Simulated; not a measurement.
# Cl8Nb2, LC-ωPBE: a self-consistent calculation at fixed positions

Program: an electronic-structure code (development build), plane waves with its own PAW datasets. The cell is strained, with displaced atoms. It was generated, and needn't be a real material.

## Input

Lengths are in Å, energies in eV and positions fractional. Keys for the starting density, mixing and convergence are left out.

```yaml
crystal:
  lattice:
    - [-0.052073, 6.479758, -0.055892]
    - [4.019373, -3.306045, 4.211725]
    - [4.177829, 3.243921, -4.130634]
  atoms:
    - { symbol: Cl, position: [0.675614, 0.212378, 0.866391] }
    - { symbol: Cl, position: [0.335849, 0.797224, 0.12912] }
    - { symbol: Cl, position: [0.260482, 0.740802, 0.68709] }
    - { symbol: Cl, position: [0.204163, 0.2436, 0.298921] }
    - { symbol: Cl, position: [0.753974, 0.276874, 0.29517] }
    - { symbol: Cl, position: [0.78618, 0.74567, 0.69077] }
    - { symbol: Cl, position: [0.219084, 0.249791, 0.8123] }
    - { symbol: Cl, position: [0.782865, 0.76882, 0.179739] }
    - { symbol: Nb, position: [0.235529, 0.00926, 0.002131] }
    - { symbol: Nb, position: [0.810745, 0.01011, 0.995647] }
kpoints:
  mp_grid: { grid: [2, 2, 2], shift: [0, 0, 0] }
magnetization:
  spin_polarized: false
scf:
  occupations: { method: fermi_dirac }
hamiltonian:
  pseudopotentials: { kind: paw }
  xc: lc_wpbe
basis:
  ecutwfc: 420
```

## Result

The hybrid ran on the mesh above. Its free energy and density were then corrected to a 4×3×3 mesh, by adding the change that a PBE run showed between the two meshes.

- Free energy: -17761.1314 eV per cell, -1776.1131 eV per atom (its zero depends on the PAW datasets)
- Valence electrons: 82
- k-points at the start of the run: 8
- Spin: not polarised

Electrons near each atom are the smooth valence density's integral over a sphere (radii in Å: Cl 1.28, Nb 1.40). The spheres may overlap, only waves up to 11 Å⁻¹ are summed, and the values aren't ionic charges.

| Atom | Electrons |
|---|---|
| Cl 1 | 6.47 |
| Cl 2 | 6.44 |
| Cl 3 | 6.28 |
| Cl 4 | 6.36 |
| Cl 5 | 6.30 |
| Cl 6 | 6.29 |
| Cl 7 | 6.50 |
| Cl 8 | 6.51 |
| Nb 9 | 11.79 |
| Nb 10 | 11.79 |

Long-wave Fourier components of the smooth valence density, as the integral over the cell of the density times exp(-iG·r), in electrons:

| h k l | d, Å | Re | Im |
|---|---|---|---|
| 0 0 1 | 5.874 | 25.7 | 0.10 |
| 0 1 0 | 5.782 | 23.4 | -1.23 |
| 1 -1 1 | 5.147 | 3.14 | -0.02 |
| 1 -1 0 | 5.122 | 4.32 | 0.04 |
| 1 0 0 | 5.062 | 4.07 | -0.41 |
| 1 0 1 | 5.043 | 3.70 | -0.77 |
| 0 1 -1 | 4.144 | 22.7 | -1.32 |
| 0 1 1 | 4.098 | 16.7 | -2.08 |
| 2 -1 1 | 3.239 | -12.2 | 2.62 |
| 1 -1 2 | 3.238 | -1.05 | -0.39 |
| 1 -2 1 | 3.227 | 1.45 | -1.78 |
| 1 -1 -1 | 3.220 | 0.65 | -0.13 |
| 1 0 -1 | 3.216 | -0.88 | 0.22 |
| 1 -2 0 | 3.211 | 2.62 | 0.00 |

This state isn't known to be the ground state.
